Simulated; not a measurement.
# CaF6Au, PBE: a self-consistent calculation at fixed positions

Program: an electronic-structure code (development build), plane waves with its own PAW datasets. The cell is a known structure type with other elements put in, then strained and with its atoms displaced. It was generated, and needn't be a real material.

## Input

Lengths are in Å, energies in eV and positions fractional. Keys for the starting density, mixing and convergence are left out.

```yaml
crystal:
  lattice:
    - [2.421676, 4.492923, 0.143518]
    - [-2.563158, 4.574607, 0.112677]
    - [-2.487098, 1.690698, 4.882978]
  atoms:
    - { symbol: Ca, position: [0.500095, 0.996281, 0.488301] }
    - { symbol: F, position: [0.266592, 0.838713, 0.793175] }
    - { symbol: F, position: [0.904217, 0.463184, 0.795633] }
    - { symbol: F, position: [0.637546, 0.113317, 0.799014] }
    - { symbol: F, position: [0.763415, 0.136178, 0.21598] }
    - { symbol: F, position: [0.081616, 0.553216, 0.189498] }
    - { symbol: F, position: [0.364258, 0.874761, 0.219696] }
    - { symbol: Au, position: [0.966703, 0.03339, 0.993651] }
kpoints:
  mp_grid: { grid: [4, 5, 4], shift: [0.0, 0.5, 0.0] }
magnetization:
  spin_polarized: false
scf:
  occupations: { method: cold, width: 0.12 }
  lower_state_search: "off"
hamiltonian:
  pseudopotentials: { kind: paw }
  xc: pbe
basis:
  ecutwfc: 420
```

## Result

- Free energy: -19812.3539 eV per cell, -2476.5442 eV per atom (its zero depends on the PAW datasets)
- Energy extrapolated to zero smearing: -19812.3435 eV per cell
- Valence electrons: 71
- k-points at the start of the run: 42
- Spin: not polarised

Electrons near each atom are the smooth valence density's integral over a sphere (radii in Å: Ca 1.40, F 0.96, Au 1.40). The spheres may overlap, only waves up to 11 Å⁻¹ are summed, and the values aren't ionic charges.

| Atom | Electrons |
|---|---|
| Ca 1 | 8.74 |
| F 2 | 6.73 |
| F 3 | 6.83 |
| F 4 | 6.81 |
| F 5 | 6.97 |
| F 6 | 6.75 |
| F 7 | 6.73 |
| Au 8 | 19.57 |

Long-wave Fourier components of the smooth valence density, as its integral over the cell times exp(-iG·r), in electrons:

| h k l | d, Å | Re | Im |
|---|---|---|---|
| 0 0 1 | 4.849 | 18.1 | -0.02 |
| 1 1 0 | 4.254 | 9.24 | -0.30 |
| 0 1 1 | 4.254 | 9.00 | -3.66 |
| 1 0 0 | 4.174 | 9.03 | 3.35 |
| 1 1 1 | 3.946 | 24.0 | 1.37 |
| 0 1 0 | 3.755 | 24.0 | -1.06 |
| 1 0 -1 | 3.644 | 23.9 | 2.82 |
| 1 0 1 | 2.833 | 14.1 | 2.21 |
| 0 1 2 | 2.832 | 13.0 | -0.02 |
| 1 1 -1 | 2.759 | 12.3 | 0.68 |
| 1 2 1 | 2.619 | 2.23 | -1.10 |
| 2 1 0 | 2.545 | -0.94 | 2.51 |
| 1 1 2 | 2.514 | 5.27 | 1.49 |
| 1 -1 -1 | 2.491 | -0.56 | 3.85 |

This state isn't known to be the ground state.
